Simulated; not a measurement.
# Ba3O8P2, PBE: a self-consistent calculation at fixed positions

Program: an electronic-structure code (development build), plane waves with its own PAW datasets. The cell matches entry 8103717 of the Crystallography Open Database, at 1.010 times its volume per atom.

## Input

Lengths are in Å, energies in eV and positions fractional. Keys for the starting density, mixing and convergence are left out.

```yaml
crystal:
  lattice:
    - [2.035615, -5.223774, 0.0]
    - [2.035615, -2.215263, -4.730795]
    - [5.684791, 5.223774, 0.0]
  atoms:
    - { symbol: Ba, position: [0.416, 0.792, 0.624] }
    - { symbol: Ba, position: [0.584, 0.208, 0.376] }
    - { symbol: O, position: [0.674, 0.663, 0.011] }
    - { symbol: O, position: [0.326, 0.337, 0.989] }
    - { symbol: Ba, position: [0.0, 0.0, 0.0] }
    - { symbol: O, position: [0.027, 0.258, 0.312] }
    - { symbol: O, position: [0.027, 0.715, 0.312] }
    - { symbol: O, position: [0.57, 0.715, 0.312] }
    - { symbol: O, position: [0.973, 0.742, 0.688] }
    - { symbol: O, position: [0.43, 0.285, 0.688] }
    - { symbol: O, position: [0.973, 0.285, 0.688] }
    - { symbol: P, position: [0.824, 0.588, 0.236] }
    - { symbol: P, position: [0.176, 0.412, 0.764] }
kpoints:
  mp_grid: { grid: [4, 4, 3], shift: [0.5, 0.0, 0.0] }
magnetization:
  spin_polarized: false
scf:
  occupations: { method: fermi_dirac }
  lower_state_search: "off"
hamiltonian:
  pseudopotentials: { kind: paw }
  xc: pbe
basis:
  ecutwfc: 420
```

## Result

- Free energy: -23916.8605 eV per cell, -1839.7585 eV per atom (its zero depends on the PAW datasets)
- Energy extrapolated to zero smearing: -23916.8605 eV per cell
- Valence electrons: 88
- k-points at the start of the run: 16
- Spin: not polarised

Electrons near each atom are the smooth valence density's integral over a sphere (radii in Å: Ba 1.40, O 0.95, P 1.39). The spheres may overlap, only waves up to 11 Å⁻¹ are summed, and the values aren't ionic charges.

| Atom | Electrons |
|---|---|
| Ba 1 | 7.39 |
| Ba 2 | 7.39 |
| O 3 | 5.82 |
| O 4 | 5.82 |
| Ba 5 | 7.34 |
| O 6 | 5.86 |
| O 7 | 5.86 |
| O 8 | 5.86 |
| O 9 | 5.86 |
| O 10 | 5.86 |
| O 11 | 5.86 |
| P 12 | 9.17 |
| P 13 | 9.17 |

Long-wave Fourier components of the smooth valence density, as its integral over the cell times exp(-iG·r), in electrons:

| h k l | d, Å | Re | Im |
|---|---|---|---|
| 0 0 1 | 7.009 | -4.26 | 0.00 |
| 0 1 0 | 4.731 | -6.74 | 0.00 |
| 1 0 -1 | 4.731 | -6.74 | 0.00 |
| 1 1 0 | 4.731 | -6.74 | 0.00 |
| 1 1 -1 | 4.408 | 4.81 | 0.00 |
| 0 1 1 | 4.408 | 4.81 | 0.00 |
| 1 0 0 | 4.408 | 4.81 | 0.00 |
| 0 1 -1 | 3.567 | -6.22 | 0.00 |
| 1 0 -2 | 3.567 | -6.22 | 0.00 |
| 1 1 1 | 3.567 | -6.22 | 0.00 |
| 0 0 2 | 3.505 | -10.7 | 0.00 |
| 1 1 -2 | 3.179 | 7.57 | 0.00 |
| 1 0 1 | 3.179 | 7.57 | 0.00 |
| 0 1 2 | 3.179 | 7.57 | 0.00 |

This state isn't known to be the ground state.
